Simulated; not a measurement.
# Th2H4, a composed functional: a self-consistent calculation at fixed positions

Program: an electronic-structure code (development build), plane waves with its own PAW datasets. The cell is a known structure type with other elements put in, then strained and with its atoms displaced. It was generated, and needn't be a real material.

## Input

Lengths are in Å, energies in eV and positions fractional. Keys for the starting density, mixing and convergence are left out.

```yaml
crystal:
  lattice:
    - [0.041627, 3.655318, -0.010289]
    - [3.625006, 0.041627, -0.063289]
    - [1.942854, 1.866279, -6.637314]
  atoms:
    - { symbol: Th, position: [0.999027, 0.978623, 0.005406] }
    - { symbol: Th, position: [0.745599, 0.243533, 0.508287] }
    - { symbol: H, position: [0.417565, 0.376546, 0.183916] }
    - { symbol: H, position: [0.165375, 0.665769, 0.667883] }
    - { symbol: H, position: [0.29223, 0.842757, 0.322917] }
    - { symbol: H, position: [0.559998, 0.591586, 0.837086] }
kpoints:
  mp_grid: { grid: [3, 4, 2], shift: [0, 0, 0] }
magnetization:
  spin_polarized: false
scf:
  occupations: { method: fermi_dirac, width: 0.0319 }
hamiltonian:
  pseudopotentials: { kind: paw }
  xc:
    exchange: pbe
    correlation: pbe
    exx: { coeff: 0.34, omega: 0.157 }
basis:
  ecutwfc: 420
```

## Result

The hybrid ran on the mesh above. Its free energy and density were then corrected to a 5×5×3 mesh, by adding the change that a PBE run showed between the two meshes.

- Free energy: -26536.7261 eV per cell, -4422.7877 eV per atom (its zero depends on the PAW datasets)
- Valence electrons: 28
- k-points at the start of the run: 14
- Spin: not polarised

Electrons near each atom are the smooth valence density's integral over a sphere (radii in Å: Th 1.40, H 0.66). The spheres may overlap, only waves up to 11 Å⁻¹ are summed, and the values aren't ionic charges.

| Atom | Electrons |
|---|---|
| Th 1 | 8.40 |
| Th 2 | 8.41 |
| H 3 | 0.57 |
| H 4 | 0.58 |
| H 5 | 0.57 |
| H 6 | 0.58 |

Long-wave Fourier components of the smooth valence density, as its integral over the cell times exp(-iG·r), in electrons:

| h k l | d, Å | Re | Im |
|---|---|---|---|
| 0 0 1 | 6.598 | 0.00 | 0.09 |
| 1 0 1 | 3.526 | 3.42 | -3.99 |
| 0 1 1 | 3.524 | 3.61 | 4.12 |
| 1 0 0 | 3.518 | 3.65 | 3.48 |
| 0 1 0 | 3.464 | 3.85 | -2.99 |
| 0 0 2 | 3.299 | 7.16 | -0.71 |
| 0 1 2 | 2.844 | 2.90 | -3.04 |
| 1 0 2 | 2.818 | 3.53 | 3.17 |
| 1 0 -1 | 2.804 | 3.25 | -2.83 |
| 0 1 -1 | 2.751 | 2.90 | 3.56 |
| 1 1 1 | 2.603 | 0.00 | 0.16 |
| 1 -1 0 | 2.544 | -0.03 | -0.50 |
| 1 1 2 | 2.444 | 5.29 | 0.18 |
| 1 1 0 | 2.398 | 5.22 | 0.58 |

This state isn't known to be the ground state.
